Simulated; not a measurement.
# Ge4Mn2Fe4, a composed functional: a self-consistent calculation at fixed positions

Program: an electronic-structure code (development build), plane waves with its own PAW datasets. The cell is a known structure type with other elements put in, then strained and with its atoms displaced. It was generated, and needn't be a real material.

## Input

Lengths are in Å, energies in eV and positions fractional. Keys for the starting density, mixing and convergence are left out.

```yaml
crystal:
  lattice:
    - [4.88589, 0.052219, -0.003393]
    - [0.041645, 3.911138, 0.032433]
    - [-0.004619, 0.055366, 6.83662]
  atoms:
    - { symbol: Ge, position: [0.24994, 0.490329, 0.797234] }
    - { symbol: Ge, position: [0.751857, 0.503907, 0.197634] }
    - { symbol: Mn, position: [0.006582, 0.006634, 0.995881], spin: 4.5 }
    - { symbol: Mn, position: [0.497858, 0.987152, 0.996542], spin: -4.5 }
    - { symbol: Fe, position: [0.253448, 0.498652, 0.152628], spin: 4.0 }
    - { symbol: Fe, position: [0.749848, 0.494152, 0.843113], spin: -4.0 }
    - { symbol: Fe, position: [0.999038, 0.495597, 0.498704], spin: 4.0 }
    - { symbol: Fe, position: [0.498048, 0.508943, 0.496124], spin: -4.0 }
    - { symbol: Ge, position: [0.254262, 0.000878, 0.373514] }
    - { symbol: Ge, position: [0.757142, 0.992707, 0.628447] }
kpoints:
  mp_grid: { grid: [4, 5, 3], shift: [0.0, 0.0, 0.5] }
magnetization:
  spin_polarized: true
scf:
  occupations: { method: fermi_dirac }
hamiltonian:
  pseudopotentials: { kind: paw }
  xc:
    exchange: { pbe: { weight: 1.0, kappa: 0.646, mu: 0.2407 } }
    correlation: { pbe: 1.0 }
basis:
  ecutwfc: 420
```

## Result

- Free energy: -42957.1844 eV per cell, -4295.7184 eV per atom (its zero depends on the PAW datasets)
- Energy extrapolated to zero smearing: -42957.0486 eV per cell
- Valence electrons: 150
- k-points at the start of the run: 31
- Spin: collinear
- Total spin moment of the cell: about -1.9 μB

Electrons near each atom are the smooth valence density's integral over a sphere (radii in Å: Ge 1.40, Mn 1.40, Fe 1.40). The spheres may overlap, only waves up to 11 Å⁻¹ are summed, and the values aren't ionic charges. The spin moments are the program's own, from other spheres that don't overlap.

| Atom | Electrons | Spin moment, μB |
|---|---|---|
| Ge 1 | 13.39 | 0.01 |
| Ge 2 | 13.37 | 0.01 |
| Mn 3 | 14.80 | 2.54 |
| Mn 4 | 14.80 | -2.68 |
| Fe 5 | 16.24 | 0.30 |
| Fe 6 | 16.26 | 0.31 |
| Fe 7 | 16.25 | -1.21 |
| Fe 8 | 16.24 | -1.23 |
| Ge 9 | 13.25 | 0.02 |
| Ge 10 | 13.26 | 0.02 |

Long-wave Fourier components of the smooth valence density, as its integral over the cell times exp(-iG·r), in electrons:

| h k l | d, Å | Re | Im |
|---|---|---|---|
| 0 0 1 | 6.836 | 4.69 | 0.63 |
| 1 0 0 | 4.885 | 0.04 | -0.80 |
| 1 0 -1 | 3.978 | 16.2 | -1.36 |
| 1 0 1 | 3.971 | -16.7 | 0.51 |
| 0 1 0 | 3.910 | -28.3 | 0.30 |
| 0 1 1 | 3.418 | 13.1 | 0.12 |
| 0 0 2 | 3.418 | 20.6 | 1.10 |
| 0 1 -1 | 3.370 | 11.5 | -1.36 |
| 1 1 0 | 3.085 | -0.69 | -2.81 |
| 1 -1 0 | 3.021 | 1.33 | 1.71 |
| 1 1 1 | 2.825 | -12.5 | -0.81 |
| 1 0 -2 | 2.803 | -8.86 | -0.26 |
| 1 1 -1 | 2.799 | 13.0 | -0.95 |
| 1 0 2 | 2.798 | 8.83 | -1.85 |

This state isn't known to be the ground state.
